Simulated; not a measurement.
# BaO2Er, r2SCAN: a self-consistent calculation at fixed positions

Program: an electronic-structure code (development build), plane waves with its own PAW datasets. The cell is a known structure type with other elements put in, at an estimated volume. It was generated, and needn't be a real material.

## Input

Lengths are in Å, energies in eV and positions fractional. Keys for the starting density, mixing and convergence are left out.

```yaml
crystal:
  lattice:
    - [3.457959, 0.0, 0.0]
    - [-1.72898, 2.994684, 0.0]
    - [0.0, -1.996452, 6.243815]
  atoms:
    - { symbol: Ba, position: [0.0, 0.0, 0.0] }
    - { symbol: O, position: [0.24, 0.48, 0.72] }
    - { symbol: O, position: [0.76, 0.52, 0.28] }
    - { symbol: Er, position: [0.5, 0.0, 0.5] }
kpoints:
  mp_grid: { grid: [6, 6, 3], shift: [0.0, 0.5, 0.0] }
magnetization:
  spin_polarized: false
scf:
  occupations: { method: cold, width: 0.0502 }
  lower_state_search: standard
hamiltonian:
  pseudopotentials: { kind: paw }
  xc: r2scan
basis:
  ecutwfc: 500
```

## Result

- Free energy: -19204.5425 eV per cell, -4801.1356 eV per atom (its zero depends on the PAW datasets)
- Energy extrapolated to zero smearing: -19204.5405 eV per cell
- Valence electrons: 44
- k-points at the start of the run: 33
- Spin: not polarised

Electrons near each atom are the smooth valence density's integral over a sphere (radii in Å: Ba 1.40, O 0.95, Er 1.40). The spheres may overlap, only waves up to 11 Å⁻¹ are summed, and the values aren't ionic charges.

| Atom | Electrons |
|---|---|
| Ba 1 | 7.56 |
| O 2 | 5.70 |
| O 3 | 5.70 |
| Er 4 | 20.07 |

Long-wave Fourier components of the smooth valence density, as its integral over the cell times exp(-iG·r), in electrons:

| h k l | d, Å | Re | Im |
|---|---|---|---|
| 0 0 1 | 6.244 | -14.2 | 0.00 |
| 0 0 2 | 3.122 | 9.89 | 0.00 |
| 0 1 -1 | 2.957 | -10.5 | 0.00 |
| 1 0 0 | 2.957 | -10.5 | 0.00 |
| 1 -1 0 | 2.957 | -10.5 | 0.00 |
| 0 1 0 | 2.852 | 8.44 | 0.00 |
| 1 0 -1 | 2.852 | 8.44 | 0.00 |
| 1 -1 1 | 2.852 | 8.44 | 0.00 |
| 0 1 -2 | 2.523 | 23.0 | 0.00 |
| 1 -1 -1 | 2.523 | 23.0 | 0.00 |
| 1 0 1 | 2.523 | 23.0 | 0.00 |
| 0 1 1 | 2.339 | -7.97 | 0.00 |
| 1 0 -2 | 2.339 | -7.97 | 0.00 |
| 1 -1 2 | 2.339 | -7.97 | 0.00 |

This state isn't known to be the ground state.
